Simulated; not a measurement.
# BeIr, a composed functional: a self-consistent calculation at fixed positions

Program: an electronic-structure code (development build), plane waves with its own PAW datasets. The cell is a known structure type with other elements put in, then strained and with its atoms displaced. It was generated, and needn't be a real material.

## Input

Lengths are in Å, energies in eV and positions fractional. Keys for the starting density, mixing and convergence are left out.

```yaml
crystal:
  lattice:
    - [2.775887, -0.01225, -0.016853]
    - [-0.01225, 2.829327, 0.010347]
    - [-0.016853, 0.010347, 2.843408]
  atoms:
    - { symbol: Be, position: [0.895787, 0.062424, 0.932998] }
    - { symbol: Ir, position: [0.489303, 0.434228, 0.504164] }
kpoints:
  mp_grid: { grid: [4, 4, 4], shift: [0, 0, 0] }
magnetization:
  spin_polarized: false
scf:
  occupations: { method: fermi_dirac }
hamiltonian:
  pseudopotentials: { kind: paw }
  xc: { exchange: pbe, correlation: pbe, exx: { coeff: 0.203 } }
basis:
  ecutwfc: 420
```

## Result

The hybrid ran on the mesh above. Its free energy and density were then corrected to a 6×6×6 mesh, by adding the change that a PBE run showed between the two meshes.

- Free energy: -12027.7773 eV per cell, -6013.8887 eV per atom (its zero depends on the PAW datasets)
- Valence electrons: 19
- k-points at the start of the run: 36
- Spin: not polarised

Electrons near each atom are the smooth valence density's integral over a sphere (radii in Å: Be 1.31, Ir 1.40). The spheres may overlap, only waves up to 11 Å⁻¹ are summed, and the values aren't ionic charges.

| Atom | Electrons |
|---|---|
| Be 1 | 3.09 |
| Ir 2 | 16.34 |

Long-wave Fourier components of the smooth valence density, as its integral over the cell times exp(-iG·r), in electrons:

| h k l | d, Å | Re | Im |
|---|---|---|---|
| 0 0 1 | 2.843 | -8.95 | 0.52 |
| 0 1 0 | 2.829 | -8.12 | -4.07 |
| 1 0 0 | 2.776 | -8.79 | -0.25 |
| 0 1 1 | 2.013 | 5.41 | 2.16 |
| 0 1 -1 | 1.998 | 5.08 | 2.33 |
| 1 0 -1 | 1.998 | 5.66 | 0.54 |
| 1 -1 0 | 1.990 | 5.21 | -1.83 |
| 1 0 1 | 1.974 | 5.46 | 0.27 |
| 1 1 0 | 1.973 | 4.94 | 2.55 |
| 1 -1 -1 | 1.641 | -3.61 | 1.15 |
| 1 1 -1 | 1.623 | -3.24 | -1.77 |
| 1 -1 1 | 1.620 | -3.42 | 1.19 |
| 1 1 1 | 1.618 | -3.28 | -1.61 |
| 0 0 2 | 1.422 | 2.27 | -0.16 |

This state isn't known to be the ground state.
